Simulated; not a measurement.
# PdFe3N, r2SCAN: a self-consistent calculation at fixed positions

Program: an electronic-structure code (development build), plane waves with its own PAW datasets. The cell is a known structure type with other elements put in, at an estimated volume. It was generated, and needn't be a real material.

## Input

Lengths are in Å, energies in eV and positions fractional. Keys for the starting density, mixing and convergence are left out.

```yaml
crystal:
  lattice:
    - [3.85004304, 0.0, 0.0]
    - [0.0, 3.85004304, 0.0]
    - [0.0, 0.0, 3.85004304]
  atoms:
    - { symbol: Pd, position: [0.0, 0.0, 0.0] }
    - { symbol: Fe, position: [0.0, 0.5, 0.5] }
    - { symbol: Fe, position: [0.5, 0.0, 0.5] }
    - { symbol: Fe, position: [0.5, 0.5, 0.0] }
    - { symbol: "N", position: [0.5, 0.5, 0.5] }
kpoints:
  mp_grid: { grid: [5, 5, 5], shift: [0.5, 0.5, 0.5] }
magnetization:
  spin_polarized: false
scf:
  occupations: { method: fermi_dirac }
  lower_state_search: "off"
hamiltonian:
  pseudopotentials: { kind: paw }
  xc: r2scan
basis:
  ecutwfc: 500
```

## Result

- Free energy: -20825.7411 eV per cell, -4165.1482 eV per atom (its zero depends on the PAW datasets)
- Energy extrapolated to zero smearing: -20825.5811 eV per cell
- Valence electrons: 71
- k-points at the start of the run: 10
- Spin: not polarised

Electrons near each atom are the smooth valence density's integral over a sphere (radii in Å: Pd 1.40, Fe 1.40, N 1.02). The spheres may overlap, only waves up to 11 Å⁻¹ are summed, and the values aren't ionic charges.

| Atom | Electrons |
|---|---|
| Pd 1 | 17.41 |
| Fe 2 | 16.15 |
| Fe 3 | 16.15 |
| Fe 4 | 16.15 |
| N 5 | 5.17 |

Long-wave Fourier components of the smooth valence density, as its integral over the cell times exp(-iG·r), in electrons:

| h k l | d, Å | Re | Im |
|---|---|---|---|
| 0 0 1 | 3.850 | -3.00 | 0.00 |
| 0 1 0 | 3.850 | -3.00 | 0.00 |
| 1 0 0 | 3.850 | -3.00 | 0.00 |
| 0 1 1 | 2.722 | 2.96 | 0.00 |
| 0 1 -1 | 2.722 | 2.96 | 0.00 |
| 1 0 1 | 2.722 | 2.96 | 0.00 |
| 1 0 -1 | 2.722 | 2.96 | 0.00 |
| 1 1 0 | 2.722 | 2.96 | 0.00 |
| 1 -1 0 | 2.722 | 2.96 | 0.00 |
| 1 1 1 | 2.223 | 33.8 | 0.00 |
| 1 1 -1 | 2.223 | 33.8 | 0.00 |
| 1 -1 1 | 2.223 | 33.8 | 0.00 |
| 1 -1 -1 | 2.223 | 33.8 | 0.00 |
| 0 0 2 | 1.925 | 33.1 | 0.00 |

This state isn't known to be the ground state.
